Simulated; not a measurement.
# Fe2Sn6Y2, a composed functional: a self-consistent calculation at fixed positions

Program: an electronic-structure code (development build), plane waves with its own PAW datasets. The cell is a known structure type with other elements put in, at an estimated volume. It was generated, and needn't be a real material.

## Input

Lengths are in Å, energies in eV and positions fractional. Keys for the starting density, mixing and convergence are left out.

```yaml
crystal:
  lattice:
    - [-4.40753187, 0.0, 0.0]
    - [0.0, -4.33828663, 0.0]
    - [0.0, 2.16914332, 11.51783687]
  atoms:
    - { symbol: Fe, position: [0.5, 0.6141, 0.2282] }
    - { symbol: Sn, position: [0.0, 0.5621, 0.1242] }
    - { symbol: "Y", position: [0.0, 0.1664, 0.3328] }
    - { symbol: Sn, position: [0.5, 0.0585, 0.117] }
    - { symbol: Sn, position: [0.5, 0.2855, 0.571] }
    - { symbol: Fe, position: [0.5, 0.3935, 0.787] }
    - { symbol: Sn, position: [0.5, 0.724, 0.448] }
    - { symbol: "Y", position: [0.0, 0.8275, 0.655] }
    - { symbol: Sn, position: [0.0, 0.4457, 0.8914] }
    - { symbol: Sn, position: [0.5, 0.9398, 0.8796] }
kpoints:
  mp_grid: { grid: [4, 4, 2], shift: [0.5, 0.5, 0.0] }
magnetization:
  spin_polarized: false
scf:
  occupations: { method: fermi_dirac }
  lower_state_search: "off"
hamiltonian:
  pseudopotentials: { kind: paw }
  xc: { exchange: r2scan, correlation: pbe }
basis:
  ecutwfc: 500
```

## Result

- Free energy: -52919.2049 eV per cell, -5291.9205 eV per atom (its zero depends on the PAW datasets)
- Energy extrapolated to zero smearing: -52919.0808 eV per cell
- Valence electrons: 138
- k-points at the start of the run: 8
- Spin: not polarised

Electrons near each atom are the smooth valence density's integral over a sphere (radii in Å: Fe 1.40, Sn 1.40, Y 1.40). The spheres may overlap, only waves up to 11 Å⁻¹ are summed, and the values aren't ionic charges.

| Atom | Electrons |
|---|---|
| Fe 1 | 16.00 |
| Sn 2 | 12.50 |
| Y 3 | 8.75 |
| Sn 4 | 12.45 |
| Sn 5 | 12.59 |
| Fe 6 | 16.11 |
| Sn 7 | 12.58 |
| Y 8 | 8.77 |
| Sn 9 | 12.45 |
| Sn 10 | 12.52 |

Long-wave Fourier components of the smooth valence density, as its integral over the cell times exp(-iG·r), in electrons:

| h k l | d, Å | Re | Im |
|---|---|---|---|
| 0 0 1 | 11.518 | 9.64 | 0.02 |
| 0 0 2 | 5.759 | -13.5 | -0.21 |
| 1 0 0 | 4.407 | -33.9 | 0.00 |
| 0 1 0 | 4.263 | -18.0 | 1.35 |
| 0 1 -1 | 4.263 | -18.0 | -1.35 |
| 1 0 1 | 4.116 | 6.68 | -2.09 |
| 1 0 -1 | 4.116 | 6.68 | 2.09 |
| 0 0 3 | 3.839 | -31.5 | 6.18 |
| 0 1 1 | 3.777 | 9.82 | -1.86 |
| 0 1 -2 | 3.777 | 9.82 | 1.87 |
| 1 0 2 | 3.500 | 5.32 | -1.34 |
| 1 0 -2 | 3.500 | 5.32 | 1.34 |
| 0 1 2 | 3.158 | 14.0 | -0.61 |
| 0 1 -3 | 3.158 | 14.0 | 0.61 |

This state isn't known to be the ground state.
